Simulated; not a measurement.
# Pb3Y, PBE: a self-consistent calculation at fixed positions

Program: an electronic-structure code (development build), plane waves with its own PAW datasets. The cell matches entry 1522335 of the Crystallography Open Database, at 1.015 times its volume per atom.

## Input

Lengths are in Å, energies in eV and positions fractional. Keys for the starting density, mixing and convergence are left out.

```yaml
crystal:
  lattice:
    - [4.837592, 0.0, 0.0]
    - [0.0, 4.837592, 0.0]
    - [0.0, 0.0, 4.837592]
  atoms:
    - { symbol: Pb, position: [0.0, 0.5, 0.5] }
    - { symbol: Pb, position: [0.5, 0.0, 0.5] }
    - { symbol: Pb, position: [0.5, 0.5, 0.0] }
    - { symbol: "Y", position: [0.0, 0.0, 0.0] }
kpoints:
  mp_grid: { grid: [4, 4, 4], shift: [0.5, 0.5, 0.5] }
magnetization:
  spin_polarized: false
scf:
  occupations: { method: fermi_dirac }
  lower_state_search: "off"
hamiltonian:
  pseudopotentials: { kind: paw }
  xc: pbe
basis:
  ecutwfc: 420
```

## Result

- Free energy: -39569.1448 eV per cell, -9892.2862 eV per atom (its zero depends on the PAW datasets)
- Energy extrapolated to zero smearing: -39569.1003 eV per cell
- Valence electrons: 53
- k-points at the start of the run: 4
- Spin: not polarised

Electrons near each atom are the smooth valence density's integral over a sphere (radii in Å: Pb 1.40, Y 1.40). The spheres may overlap, only waves up to 11 Å⁻¹ are summed, and the values aren't ionic charges.

| Atom | Electrons |
|---|---|
| Pb 1 | 12.06 |
| Pb 2 | 12.06 |
| Pb 3 | 12.06 |
| Y 4 | 8.80 |

Long-wave Fourier components of the smooth valence density, as its integral over the cell times exp(-iG·r), in electrons:

| h k l | d, Å | Re | Im |
|---|---|---|---|
| 0 0 1 | 4.838 | -2.86 | 0.00 |
| 0 1 0 | 4.838 | -2.86 | 0.00 |
| 1 0 0 | 4.838 | -2.86 | 0.00 |
| 0 1 1 | 3.421 | -2.58 | 0.00 |
| 0 1 -1 | 3.421 | -2.58 | 0.00 |
| 1 0 1 | 3.421 | -2.58 | 0.00 |
| 1 0 -1 | 3.421 | -2.58 | 0.00 |
| 1 1 0 | 3.421 | -2.58 | 0.00 |
| 1 -1 0 | 3.421 | -2.58 | 0.00 |
| 1 1 1 | 2.793 | 25.4 | 0.00 |
| 1 1 -1 | 2.793 | 25.4 | 0.00 |
| 1 -1 1 | 2.793 | 25.4 | 0.00 |
| 1 -1 -1 | 2.793 | 25.4 | 0.00 |
| 0 0 2 | 2.419 | 21.1 | 0.00 |

This state isn't known to be the ground state.
